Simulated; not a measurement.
# MnAs, a composed functional: a self-consistent calculation at fixed positions

Program: an electronic-structure code (development build), plane waves with its own PAW datasets. The cell is a known structure type with other elements put in, then strained and with its atoms displaced. It was generated, and needn't be a real material.

## Input

Lengths are in Å, energies in eV and positions fractional. Keys for the starting density, mixing and convergence are left out.

```yaml
crystal:
  lattice:
    - [-0.025349, 2.646713, 2.653383]
    - [2.61524, -0.003773, 2.631808]
    - [2.618663, 2.62856, -0.007196]
  atoms:
    - { symbol: Mn, position: [0.983515, 0.985939, 0.991385], spin: 4.5 }
    - { symbol: As, position: [0.547786, 0.52174, 0.46656] }
kpoints:
  mp_grid: { grid: [4, 4, 4], shift: [0, 0, 0] }
magnetization:
  spin_polarized: true
scf:
  occupations: { method: fermi_dirac }
hamiltonian:
  pseudopotentials: { kind: paw }
  xc:
    exchange: pbe
    correlation: pbe
    exx: [{ coeff: 0.338, omega: 0.464 }, { coeff: 0.075 }]
basis:
  ecutwfc: 420
```

## Result

The hybrid ran on the mesh above. Its free energy and density were then corrected to a 6×6×6 mesh, by adding the change that a PBE run showed between the two meshes.

- Free energy: -8756.3299 eV per cell, -4378.1649 eV per atom (its zero depends on the PAW datasets)
- Valence electrons: 30
- k-points at the start of the run: 36
- Spin: collinear
- Total spin moment of the cell: about 4.0 μB

Electrons near each atom are the smooth valence density's integral over a sphere (radii in Å: Mn 1.40, As 1.40). The spheres may overlap, only waves up to 11 Å⁻¹ are summed, and the values aren't ionic charges. The spin moments are the program's own, from other spheres that don't overlap.

| Atom | Electrons | Spin moment, μB |
|---|---|---|
| Mn 1 | 14.15 | 4.12 |
| As 2 | 14.26 | -0.24 |

Long-wave Fourier components of the smooth valence density, as its integral over the cell times exp(-iG·r), in electrons:

| h k l | d, Å | Re | Im |
|---|---|---|---|
| 1 0 0 | 3.072 | 0.62 | 4.15 |
| 0 0 1 | 3.044 | 0.43 | -1.58 |
| 0 1 0 | 3.038 | 0.28 | 2.32 |
| 1 1 1 | 3.033 | 0.16 | 4.86 |
| 1 1 0 | 2.646 | 17.6 | -2.04 |
| 1 0 1 | 2.639 | 18.5 | 0.68 |
| 0 1 1 | 2.629 | 18.5 | 2.02 |
| 1 0 -1 | 1.875 | 12.8 | -2.90 |
| 2 1 1 | 1.874 | 12.4 | -0.92 |
| 1 -1 0 | 1.871 | 13.6 | -0.97 |
| 0 1 -1 | 1.864 | 13.2 | -2.00 |
| 1 1 2 | 1.855 | 13.3 | 1.95 |
| 1 2 1 | 1.855 | 12.7 | -0.05 |
| 2 1 0 | 1.603 | 1.50 | 5.40 |

This state isn't known to be the ground state.
